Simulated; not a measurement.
# NaVO2, r2SCAN: a self-consistent calculation at fixed positions

Program: an electronic-structure code (development build), plane waves with its own PAW datasets. The cell is a known structure type with other elements put in, then strained and with its atoms displaced. It was generated, and needn't be a real material.

## Input

Lengths are in Å, energies in eV and positions fractional. Keys for the starting density, mixing and convergence are left out.

```yaml
crystal:
  lattice:
    - [1.399013, 2.457575, -0.006761]
    - [-1.419877, 2.469621, -0.014439]
    - [0.021127, -1.664989, 5.320121]
  atoms:
    - { symbol: Na, position: [0.960331, 0.044415, 0.996802] }
    - { symbol: V, position: [0.609411, 0.409988, 0.480935] }
    - { symbol: O, position: [0.184561, 0.366019, 0.717947] }
    - { symbol: O, position: [0.895371, 0.714944, 0.316743] }
kpoints:
  mp_grid: { grid: [7, 7, 4], shift: [0.5, 0.0, 0.5] }
magnetization:
  spin_polarized: true
scf:
  occupations: { method: fermi_dirac, width: 0.0464 }
hamiltonian:
  pseudopotentials: { kind: paw }
  xc: r2scan
basis:
  ecutwfc: 500
```

## Result

- Free energy: -5545.4762 eV per cell, -1386.3691 eV per atom (its zero depends on the PAW datasets)
- Energy extrapolated to zero smearing: -5545.4739 eV per cell
- Valence electrons: 34
- k-points at the start of the run: 98
- Spin: collinear
- Total spin moment of the cell: about 2.0 μB

Electrons near each atom are the smooth valence density's integral over a sphere (radii in Å: Na 1.40, V 1.40, O 0.95). The spheres may overlap, only waves up to 11 Å⁻¹ are summed, and the values aren't ionic charges. The spin moments are the program's own, from other spheres that don't overlap.

| Atom | Electrons | Spin moment, μB |
|---|---|---|
| Na 1 | 8.82 | 0.00 |
| V 2 | 14.03 | 1.33 |
| O 3 | 5.86 | 0.04 |
| O 4 | 5.98 | 0.03 |

Long-wave Fourier components of the smooth valence density, as the integral over the cell of the density times exp(-iG·r), in electrons:

| h k l | d, Å | Re | Im |
|---|---|---|---|
| 0 0 1 | 5.313 | -6.31 | -0.71 |
| 0 0 2 | 2.656 | 7.00 | 3.57 |
| 1 1 -1 | 2.438 | 0.07 | 1.03 |
| 0 1 0 | 2.424 | -3.60 | -4.58 |
| 1 0 0 | 2.410 | 5.02 | 4.80 |
| 0 1 -1 | 2.353 | 6.61 | 1.97 |
| 1 1 0 | 2.348 | 6.33 | 2.57 |
| 1 0 -1 | 2.331 | 3.56 | -2.62 |
| 1 1 -2 | 2.103 | 16.9 | -4.21 |
| 0 1 1 | 2.082 | 16.1 | 0.16 |
| 1 0 1 | 2.080 | 13.9 | -3.11 |
| 0 1 -2 | 1.954 | 4.95 | -3.66 |
| 1 1 1 | 1.941 | 1.92 | -1.67 |
| 1 0 -2 | 1.936 | 1.49 | 5.56 |

This state isn't known to be the ground state.
